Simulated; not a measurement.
# Cu4Sr4S8, PBE: a self-consistent calculation at fixed positions

Program: an electronic-structure code (development build), plane waves with its own PAW datasets. The cell is a known structure type with other elements put in, at an estimated volume. It was generated, and needn't be a real material.

## Input

Lengths are in Å, energies in eV and positions fractional. Keys for the starting density, mixing and convergence are left out.

```yaml
crystal:
  lattice:
    - [4.070929, 5.977454, 0.0]
    - [-3.459437, 5.977454, 0.0]
    - [0.109706, 0.2543, 6.753591]
  atoms:
    - { symbol: Cu, position: [0.506, 0.2282, 0.5138] }
    - { symbol: Cu, position: [0.494, 0.7718, 0.4862] }
    - { symbol: Sr, position: [0.03, 0.7181, 0.013] }
    - { symbol: Sr, position: [0.97, 0.2819, 0.987] }
    - { symbol: Cu, position: [0.9187, 0.8064, 0.4977] }
    - { symbol: Cu, position: [0.0813, 0.1936, 0.5023] }
    - { symbol: S, position: [0.1033, 0.4336, 0.7569] }
    - { symbol: S, position: [0.8967, 0.5664, 0.2431] }
    - { symbol: S, position: [0.6638, 0.899, 0.7863] }
    - { symbol: S, position: [0.3362, 0.101, 0.2137] }
    - { symbol: S, position: [0.1349, 0.8809, 0.771] }
    - { symbol: S, position: [0.8651, 0.1191, 0.229] }
    - { symbol: S, position: [0.6979, 0.3757, 0.7441] }
    - { symbol: S, position: [0.3021, 0.6243, 0.2559] }
    - { symbol: Sr, position: [0.537, 0.1986, 0.009] }
    - { symbol: Sr, position: [0.463, 0.8014, 0.991] }
kpoints:
  mp_grid: { grid: [3, 3, 3], shift: [0.5, 0.5, 0.0] }
magnetization:
  spin_polarized: false
scf:
  occupations: { method: gaussian, width: 0.1018 }
  lower_state_search: "off"
hamiltonian:
  pseudopotentials: { kind: paw }
  xc: pbe
basis:
  ecutwfc: 420
```

## Result

- Free energy: -47889.7894 eV per cell, -2993.1118 eV per atom (its zero depends on the PAW datasets)
- Energy extrapolated to zero smearing: -47889.7595 eV per cell
- Valence electrons: 164
- k-points at the start of the run: 14
- Spin: not polarised

Electrons near each atom are the smooth valence density's integral over a sphere (radii in Å: Cu 1.40, Sr 1.40, S 1.32). The spheres may overlap, only waves up to 11 Å⁻¹ are summed, and the values aren't ionic charges.

| Atom | Electrons |
|---|---|
| Cu 1 | 18.01 |
| Cu 2 | 18.01 |
| Sr 3 | 8.88 |
| Sr 4 | 8.88 |
| Cu 5 | 18.16 |
| Cu 6 | 18.16 |
| S 7 | 5.48 |
| S 8 | 5.48 |
| S 9 | 5.63 |
| S 10 | 5.63 |
| S 11 | 5.47 |
| S 12 | 5.47 |
| S 13 | 5.34 |
| S 14 | 5.34 |
| Sr 15 | 8.62 |
| Sr 16 | 8.62 |

Long-wave Fourier components of the smooth valence density, as its integral over the cell times exp(-iG·r), in electrons:

| h k l | d, Å | Re | Im |
|---|---|---|---|
| 0 0 1 | 6.754 | -34.3 | 0.00 |
| 1 0 0 | 6.514 | 1.97 | 0.00 |
| 0 1 0 | 6.224 | 18.0 | 0.00 |
| 1 1 0 | 5.973 | -10.5 | 0.00 |
| 1 0 1 | 4.768 | 0.63 | 0.00 |
| 1 0 -1 | 4.613 | 8.25 | 0.00 |
| 0 1 1 | 4.595 | -9.69 | 0.00 |
| 1 1 1 | 4.560 | 4.77 | 0.00 |
| 0 1 -1 | 4.559 | -14.7 | 0.00 |
| 1 1 -1 | 4.393 | 6.75 | 0.00 |
| 1 -1 0 | 3.760 | 1.55 | 0.00 |
| 2 1 0 | 3.595 | -15.4 | 0.00 |
| 1 2 0 | 3.448 | -1.91 | 0.00 |
| 0 0 2 | 3.377 | 56.9 | 0.00 |

This state isn't known to be the ground state.
